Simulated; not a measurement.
# InTlSe2, PBE0: a self-consistent calculation at fixed positions

Program: an electronic-structure code (development build), plane waves with its own PAW datasets. The cell is a known structure type with other elements put in, then strained and with its atoms displaced. It was generated, and needn't be a real material.

## Input

Lengths are in Å, energies in eV and positions fractional. Keys for the starting density, mixing and convergence are left out.

```yaml
crystal:
  lattice:
    - [0.005957, -2.029663, 3.365705]
    - [1.033726, -1.753811, -3.346997]
    - [7.988788, -0.135613, -0.067611]
  atoms:
    - { symbol: In, position: [0.486549, 0.996672, 0.511367] }
    - { symbol: Tl, position: [0.034831, 0.080189, 0.992882] }
    - { symbol: Se, position: [0.739104, 0.482153, 0.697053] }
    - { symbol: Se, position: [0.234505, 0.476929, 0.314426] }
kpoints:
  mp_grid: { grid: [3, 3, 1], shift: [0, 0, 0] }
magnetization:
  spin_polarized: false
scf:
  occupations: { method: fermi_dirac }
hamiltonian:
  pseudopotentials: { kind: paw }
  xc: pbe0
basis:
  ecutwfc: 420
```

## Result

The hybrid ran on the mesh above. Its free energy and density were then corrected to a 5×6×3 mesh, by adding the change that a PBE run showed between the two meshes.

- Free energy: -27988.6004 eV per cell, -6997.1501 eV per atom (its zero depends on the PAW datasets)
- Valence electrons: 58
- k-points at the start of the run: 5
- Spin: not polarised

Electrons near each atom are the smooth valence density's integral over a sphere (radii in Å: In 1.40, Tl 1.40, Se 1.40). The spheres may overlap, only waves up to 11 Å⁻¹ are summed, and the values aren't ionic charges.

| Atom | Electrons |
|---|---|
| In 1 | 11.48 |
| Tl 2 | 11.18 |
| Se 3 | 15.16 |
| Se 4 | 15.08 |

Long-wave Fourier components of the smooth valence density, as the integral over the cell of the density times exp(-iG·r), in electrons:

| h k l | d, Å | Re | Im |
|---|---|---|---|
| 0 0 1 | 7.561 | -10.9 | 1.70 |
| 0 0 2 | 3.780 | -1.11 | 0.83 |
| 0 1 1 | 3.373 | 6.81 | -2.27 |
| 1 0 0 | 3.353 | -0.31 | -2.33 |
| 1 -1 0 | 3.351 | -0.74 | 1.63 |
| 1 0 1 | 3.281 | -6.11 | -2.22 |
| 1 -1 -1 | 3.272 | -6.19 | 3.09 |
| 0 1 0 | 3.210 | -8.17 | -6.35 |
| 0 1 2 | 2.966 | 30.0 | -2.73 |
| 1 -1 1 | 2.890 | 33.4 | 0.46 |
| 1 0 -1 | 2.888 | 33.2 | 1.75 |
| 1 0 2 | 2.753 | 12.9 | -0.28 |
| 1 -1 -2 | 2.745 | 13.1 | 0.16 |
| 0 1 -1 | 2.661 | 5.89 | -2.51 |

This state isn't known to be the ground state.
